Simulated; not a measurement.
# Pr2Te2, PBE: a self-consistent calculation at fixed positions

Program: an electronic-structure code (development build), plane waves with its own PAW datasets. The cell matches entry 1538170 of the Crystallography Open Database, at 0.987 times its volume per atom.

## Input

Lengths are in Å, energies in eV and positions fractional. Keys for the starting density, mixing and convergence are left out.

```yaml
crystal:
  lattice:
    - [3.14438303, 3.14438303, 6.28876606]
    - [-3.14438303, 3.14438303, 0.0]
    - [3.14438303, 3.14438303, 0.0]
  atoms:
    - { symbol: Pr, position: [0.0, 0.0, 0.0], spin: 2.0 }
    - { symbol: Pr, position: [0.5, 0.5, 0.0], spin: 2.0 }
    - { symbol: Te, position: [0.0, 0.5, 0.5] }
    - { symbol: Te, position: [0.5, 0.0, 0.5] }
kpoints:
  mp_grid: { grid: [3, 4, 5], shift: [0.0, 0.0, 0.5] }
magnetization:
  spin_polarized: true
scf:
  occupations: { method: methfessel_paxton, width: 0.0216 }
hamiltonian:
  pseudopotentials: { kind: paw }
  xc: pbe
basis:
  ecutwfc: 420
```

## Result

- Free energy: -27835.1344 eV per cell, -6958.7836 eV per atom (its zero depends on the PAW datasets)
- Energy extrapolated to zero smearing: -27835.1344 eV per cell
- Valence electrons: 58
- k-points at the start of the run: 31 (the crystal's symmetry wasn't imposed)
- Spin: collinear
- Total spin moment of the cell: about 5.3 μB

Electrons near each atom are the smooth valence density's integral over a sphere (radii in Å: Pr 1.40, Te 1.40). The spheres may overlap, only waves up to 11 Å⁻¹ are summed, and the values aren't ionic charges. The spin moments are the program's own, from other spheres that don't overlap.

| Atom | Electrons | Spin moment, μB |
|---|---|---|
| Pr 1 | 10.49 | 2.38 |
| Pr 2 | 10.49 | 2.37 |
| Te 3 | 14.30 | -0.03 |
| Te 4 | 14.30 | -0.03 |

Long-wave Fourier components of the smooth valence density, as its integral over the cell times exp(-iG·r), in electrons:

| h k l | d, Å | Re | Im |
|---|---|---|---|
| 0 0 1 | 3.631 | -7.64 | 0.00 |
| 1 1 0 | 3.631 | -7.63 | 0.00 |
| 1 -1 0 | 3.631 | -7.63 | 0.00 |
| 2 0 1 | 3.631 | -7.63 | 0.00 |
| 1 1 1 | 3.144 | 31.6 | 0.00 |
| 1 -1 1 | 3.144 | 31.6 | 0.00 |
| 2 0 0 | 3.144 | 31.6 | 0.00 |
| 3 1 1 | 2.223 | 20.3 | 0.00 |
| 3 -1 1 | 2.223 | 20.3 | 0.00 |
| 0 2 0 | 2.223 | 20.3 | 0.00 |
| 1 1 -1 | 2.223 | 20.3 | 0.00 |
| 1 -1 -1 | 2.223 | 20.3 | 0.00 |
| 2 0 2 | 2.223 | 20.3 | 0.00 |
| 0 2 1 | 1.896 | -6.70 | 0.00 |

This state isn't known to be the ground state. An open f shell has many self-consistent states, and a run often ends in a higher one.
